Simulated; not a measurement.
# Se2Na2, r2SCAN: a self-consistent calculation at fixed positions

Program: an electronic-structure code (development build), plane waves with its own PAW datasets. The cell is a known structure type with other elements put in, then strained and with its atoms displaced. It was generated, and needn't be a real material.

## Input

Lengths are in Å, energies in eV and positions fractional. Keys for the starting density, mixing and convergence are left out.

```yaml
crystal:
  lattice:
    - [1.908831, 3.497002, -0.076721]
    - [-1.8906, 3.486477, -0.02568]
    - [-0.07733, -0.089573, 5.899638]
  atoms:
    - { symbol: Se, position: [0.354664, 0.32743, 0.250675] }
    - { symbol: Se, position: [0.678291, 0.63851, 0.747772] }
    - { symbol: Na, position: [0.018207, 0.976261, 0.985045] }
    - { symbol: Na, position: [0.027679, 0.993067, 0.512562] }
kpoints:
  mp_grid: { grid: [5, 5, 3], shift: [0.0, 0.0, 0.0] }
magnetization:
  spin_polarized: false
scf:
  occupations: { method: fermi_dirac, width: 0.0358 }
  lower_state_search: "off"
hamiltonian:
  pseudopotentials: { kind: paw }
  xc: r2scan
basis:
  ecutwfc: 500
```

## Result

- Free energy: -13934.6094 eV per cell, -3483.6523 eV per atom (its zero depends on the PAW datasets)
- Energy extrapolated to zero smearing: -13934.5966 eV per cell
- Valence electrons: 50
- k-points at the start of the run: 38
- Spin: not polarised

Electrons near each atom are the smooth valence density's integral over a sphere (radii in Å: Se 1.40, Na 1.40). The spheres may overlap, only waves up to 11 Å⁻¹ are summed, and the values aren't ionic charges.

| Atom | Electrons |
|---|---|
| Se 1 | 14.91 |
| Se 2 | 15.00 |
| Na 3 | 8.61 |
| Na 4 | 8.64 |

Long-wave Fourier components of the smooth valence density, as its integral over the cell times exp(-iG·r), in electrons:

| h k l | d, Å | Re | Im |
|---|---|---|---|
| 0 0 1 | 5.896 | -0.27 | 1.42 |
| 1 1 0 | 3.490 | 4.25 | -0.73 |
| 1 0 0 | 3.343 | 1.54 | -0.72 |
| 0 1 0 | 3.330 | 0.85 | -0.04 |
| 1 1 -1 | 3.044 | -19.9 | -0.01 |
| 1 1 1 | 2.965 | 19.9 | 2.39 |
| 1 0 -1 | 2.956 | 18.2 | -2.72 |
| 0 0 2 | 2.948 | -8.59 | -0.02 |
| 0 1 1 | 2.911 | -17.6 | -0.15 |
| 0 1 -1 | 2.888 | 17.6 | 1.37 |
| 1 0 1 | 2.862 | -17.5 | 3.25 |
| 1 1 -2 | 2.286 | 19.1 | -0.74 |
| 1 0 -2 | 2.253 | 20.1 | -2.83 |
| 1 1 2 | 2.220 | 17.9 | -0.25 |

This state isn't known to be the ground state.
